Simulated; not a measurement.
# La4B4, HSE06: a self-consistent calculation at fixed positions

Program: an electronic-structure code (development build), plane waves with its own PAW datasets. The cell is a known structure type with other elements put in, at an estimated volume. It was generated, and needn't be a real material.

## Input

Lengths are in Å, energies in eV and positions fractional. Keys for the starting density, mixing and convergence are left out.

```yaml
crystal:
  lattice:
    - [4.190849, 0.0, 0.0]
    - [2.095425, -6.252085, 0.0]
    - [0.0, 0.0, -6.252085]
  atoms:
    - { symbol: La, position: [0.4461, 0.1078, 0.75] }
    - { symbol: La, position: [0.5539, 0.8922, 0.25] }
    - { symbol: B, position: [0.0966, 0.8068, 0.9435] }
    - { symbol: B, position: [0.9034, 0.1932, 0.4435] }
    - { symbol: B, position: [0.9034, 0.1932, 0.0565] }
    - { symbol: B, position: [0.0966, 0.8068, 0.5565] }
    - { symbol: La, position: [0.7264, 0.5472, 0.75] }
    - { symbol: La, position: [0.2736, 0.4528, 0.25] }
kpoints:
  mp_grid: { grid: [3, 2, 2], shift: [0, 0, 0] }
magnetization:
  spin_polarized: false
scf:
  occupations: { method: fermi_dirac, width: 0.0164 }
hamiltonian:
  pseudopotentials: { kind: paw }
  xc: hse06
basis:
  ecutwfc: 420
```

## Result

The hybrid ran on the mesh above. Its free energy and density were then corrected to a 5×3×3 mesh, by adding the change that a PBE run showed between the two meshes.

- Free energy: -25640.0634 eV per cell, -3205.0079 eV per atom (its zero depends on the PAW datasets)
- Valence electrons: 56
- k-points at the start of the run: 8
- Spin: not polarised

Electrons near each atom are the smooth valence density's integral over a sphere (radii in Å: La 1.40, B 1.15). The spheres may overlap, only waves up to 11 Å⁻¹ are summed, and the values aren't ionic charges.

| Atom | Electrons |
|---|---|
| La 1 | 8.27 |
| La 2 | 8.27 |
| B 3 | 2.41 |
| B 4 | 2.41 |
| B 5 | 2.41 |
| B 6 | 2.41 |
| La 7 | 8.26 |
| La 8 | 8.26 |

Long-wave Fourier components of the smooth valence density, as its integral over the cell times exp(-iG·r), in electrons:

| h k l | d, Å | Re | Im |
|---|---|---|---|
| 0 1 0 | 6.252 | 0.68 | 0.00 |
| 0 1 1 | 4.421 | 1.50 | 0.00 |
| 0 1 -1 | 4.421 | -1.50 | 0.00 |
| 1 0 0 | 3.974 | -6.41 | 0.00 |
| 1 1 0 | 3.974 | -6.41 | 0.00 |
| 1 0 1 | 3.354 | -5.07 | 0.00 |
| 1 0 -1 | 3.354 | 5.07 | 0.00 |
| 1 1 1 | 3.354 | 5.07 | 0.00 |
| 1 1 -1 | 3.354 | -5.07 | 0.00 |
| 0 2 0 | 3.126 | 4.12 | 0.00 |
| 0 0 2 | 3.126 | -12.2 | 0.00 |
| 1 -1 0 | 2.955 | -2.29 | 0.00 |
| 1 2 0 | 2.955 | -2.31 | 0.00 |
| 0 2 1 | 2.796 | 9.80 | 0.00 |

This state isn't known to be the ground state.
